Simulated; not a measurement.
# F6TiAg, PBE +U: a self-consistent calculation at fixed positions

Program: an electronic-structure code (development build), plane waves with its own PAW datasets. The cell is strained, with displaced atoms. It was generated, and needn't be a real material.

## Input

Lengths are in Å, energies in eV and positions fractional. Keys for the starting density, mixing and convergence are left out.

```yaml
crystal:
  lattice:
    - [5.095233, -0.052187, -0.005285]
    - [-2.475244, 4.515284, 0.01623]
    - [-0.098824, -2.95051, 4.781936]
  atoms:
    - { symbol: F, position: [0.536828, 0.419201, 0.731627] }
    - { symbol: F, position: [0.374974, 0.509556, 0.278486] }
    - { symbol: Ti, position: [0.522126, 0.989926, 0.495798], spin: 1.0 }
    - { symbol: F, position: [0.299071, 0.894303, 0.759623] }
    - { symbol: F, position: [0.725795, 0.098725, 0.27218] }
    - { symbol: F, position: [0.86944, 0.127209, 0.68964] }
    - { symbol: F, position: [0.140873, 0.876697, 0.281549] }
    - { symbol: Ag, position: [0.021617, 0.013025, 0.001358] }
kpoints:
  mp_grid: { grid: [4, 5, 4], shift: [0.5, 0.0, 0.0] }
magnetization:
  spin_polarized: true
scf:
  occupations: { method: fermi_dirac, width: 0.0288 }
hamiltonian:
  pseudopotentials: { kind: paw }
  xc: pbe
  hubbard: { projectors: atomic, sites: [{ species: Ti, l: d, u_eff: 6.51 }] }
basis:
  ecutwfc: 420
```

## Result

- Free energy: -14935.7222 eV per cell, -1866.9653 eV per atom (its zero depends on the PAW datasets)
- Energy extrapolated to zero smearing: -14935.7158 eV per cell
- Valence electrons: 73
- k-points at the start of the run: 40
- Spin: collinear
- Total spin moment of the cell: about 1.0 μB

Electrons near each atom are the smooth valence density's integral over a sphere (radii in Å: F 0.96, Ti 1.40, Ag 1.40). The spheres may overlap, only waves up to 11 Å⁻¹ are summed, and the values aren't ionic charges. The spin moments are the program's own, from other spheres that don't overlap.

| Atom | Electrons | Spin moment, μB |
|---|---|---|
| F 1 | 6.67 | 0.08 |
| F 2 | 6.75 | 0.07 |
| Ti 3 | 12.73 | 0.00 |
| F 4 | 6.71 | 0.10 |
| F 5 | 6.78 | 0.04 |
| F 6 | 6.81 | 0.02 |
| F 7 | 6.72 | 0.06 |
| Ag 8 | 17.91 | 0.54 |

Eigenvalues of the Hubbard occupation matrices (spin up; spin down):

- Ti 3 3d: 0.22 0.25 0.26 0.43 0.47; 0.22 0.25 0.27 0.42 0.47

Long-wave Fourier components of the smooth valence density, as the integral over the cell of the density times exp(-iG·r), in electrons:

| h k l | d, Å | Re | Im |
|---|---|---|---|
| 0 0 1 | 4.791 | 0.53 | -0.59 |
| 0 1 -1 | 4.271 | 0.75 | 0.19 |
| 1 -1 0 | 4.244 | 4.92 | 2.26 |
| 1 0 0 | 4.239 | 1.16 | -3.93 |
| 0 1 0 | 3.828 | 29.3 | -3.10 |
| 1 0 -1 | 3.786 | 24.0 | -1.88 |
| 1 -1 1 | 3.738 | 26.0 | -4.53 |
| 1 -1 -1 | 2.810 | 13.7 | -3.94 |
| 0 1 -2 | 2.789 | 17.8 | 0.67 |
| 1 0 1 | 2.788 | 15.3 | -5.75 |
| 1 1 -1 | 2.587 | 2.58 | -4.94 |
| 1 -2 1 | 2.574 | 6.20 | -0.18 |
| 2 -1 0 | 2.547 | 1.87 | -3.78 |
| 0 1 1 | 2.434 | 7.14 | 0.14 |

This state isn't known to be the ground state.
